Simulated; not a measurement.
# Li4Mn2Si2O8, r2SCAN: a self-consistent calculation at fixed positions

Program: an electronic-structure code (development build), plane waves with its own PAW datasets. The cell is a slab in vacuum. It was generated, and needn't be a real material.

## Input

Lengths are in Å, energies in eV and positions fractional. Keys for the starting density, mixing and convergence are left out.

```yaml
crystal:
  lattice:
    - [5.402845, 0.0, 0.0]
    - [-0.061362, -6.168476, 0.0]
    - [0.0, 0.0, 20.20091668]
  atoms:
    - { symbol: Li, position: [0.857985, 0.742717, 0.42077299] }
    - { symbol: Li, position: [0.205816, 0.73351, 0.54003531] }
    - { symbol: Li, position: [0.845658, 0.247117, 0.42277344] }
    - { symbol: Li, position: [0.189895, 0.226005, 0.53775511] }
    - { symbol: Mn, position: [0.357324, 0.500441, 0.42406288] }
    - { symbol: Mn, position: [0.695382, 0.984221, 0.53889011] }
    - { symbol: Si, position: [0.33014, 0.006117, 0.42111247] }
    - { symbol: Si, position: [0.707683, 0.486882, 0.53750087] }
    - { symbol: O, position: [0.717129, 0.475609, 0.46142533] }
    - { symbol: O, position: [0.356874, 0.968876, 0.57922702] }
    - { symbol: O, position: [0.436128, 0.461142, 0.55488937] }
    - { symbol: O, position: [0.633498, 0.000605, 0.44163715] }
    - { symbol: O, position: [0.19193, 0.777293, 0.45175963] }
    - { symbol: O, position: [0.853714, 0.683812, 0.56757543] }
    - { symbol: O, position: [0.195544, 0.212157, 0.44927909] }
    - { symbol: O, position: [0.847696, 0.262013, 0.56315053] }
kpoints:
  mp_grid: { grid: [4, 3, 1], shift: [0.5, 0.5, 0.0] }
magnetization:
  spin_polarized: false
scf:
  occupations: { method: fermi_dirac }
  lower_state_search: "off"
hamiltonian:
  pseudopotentials: { kind: paw }
  xc: r2scan
efield:
  axis: 3
  dipole_correction: true
  amplitude: 0.263
basis:
  ecutwfc: 500
```

## Result

- Free energy: -14458.0548 eV per cell, -903.6284 eV per atom (its zero depends on the PAW datasets)
- Energy extrapolated to zero smearing: -14457.9075 eV per cell
- Valence electrons: 98
- k-points at the start of the run: 6
- Spin: not polarised

Electrons near each atom are the smooth valence density's integral over a sphere (radii in Å: Li 1.40, Mn 1.40, Si 1.40, O 0.95). The spheres may overlap, only waves up to 11 Å⁻¹ are summed, and the values aren't ionic charges.

| Atom | Electrons |
|---|---|
| Li 1 | 3.24 |
| Li 2 | 3.98 |
| Li 3 | 3.79 |
| Li 4 | 3.94 |
| Mn 5 | 14.25 |
| Mn 6 | 14.46 |
| Si 7 | 5.82 |
| Si 8 | 8.46 |
| O 9 | 5.96 |
| O 10 | 5.48 |
| O 11 | 5.89 |
| O 12 | 5.81 |
| O 13 | 5.82 |
| O 14 | 5.83 |
| O 15 | 5.91 |
| O 16 | 5.79 |

Long-wave Fourier components of the smooth valence density, as its integral over the cell times exp(-iG·r), in electrons:

| h k l | d, Å | Re | Im |
|---|---|---|---|
| 0 0 1 | 20.201 | -90.2 | -2.99 |
| 0 0 2 | 10.101 | 68.8 | 4.40 |
| 0 0 3 | 6.734 | -39.6 | -3.63 |
| 0 1 0 | 6.168 | -0.36 | -0.54 |
| 0 1 1 | 5.900 | -0.59 | 6.19 |
| 0 1 -1 | 5.900 | 0.62 | -4.98 |
| 1 0 0 | 5.403 | -13.3 | 2.78 |
| 0 1 2 | 5.264 | 2.02 | -10.8 |
| 0 1 -2 | 5.264 | -0.03 | 9.25 |
| 1 0 1 | 5.219 | 4.47 | -1.63 |
| 1 0 -1 | 5.219 | 19.4 | -5.38 |
| 0 0 4 | 5.050 | 9.47 | 1.20 |
| 1 0 2 | 4.764 | 4.82 | 2.25 |
| 1 0 -2 | 4.764 | -21.8 | 8.25 |

This state isn't known to be the ground state.
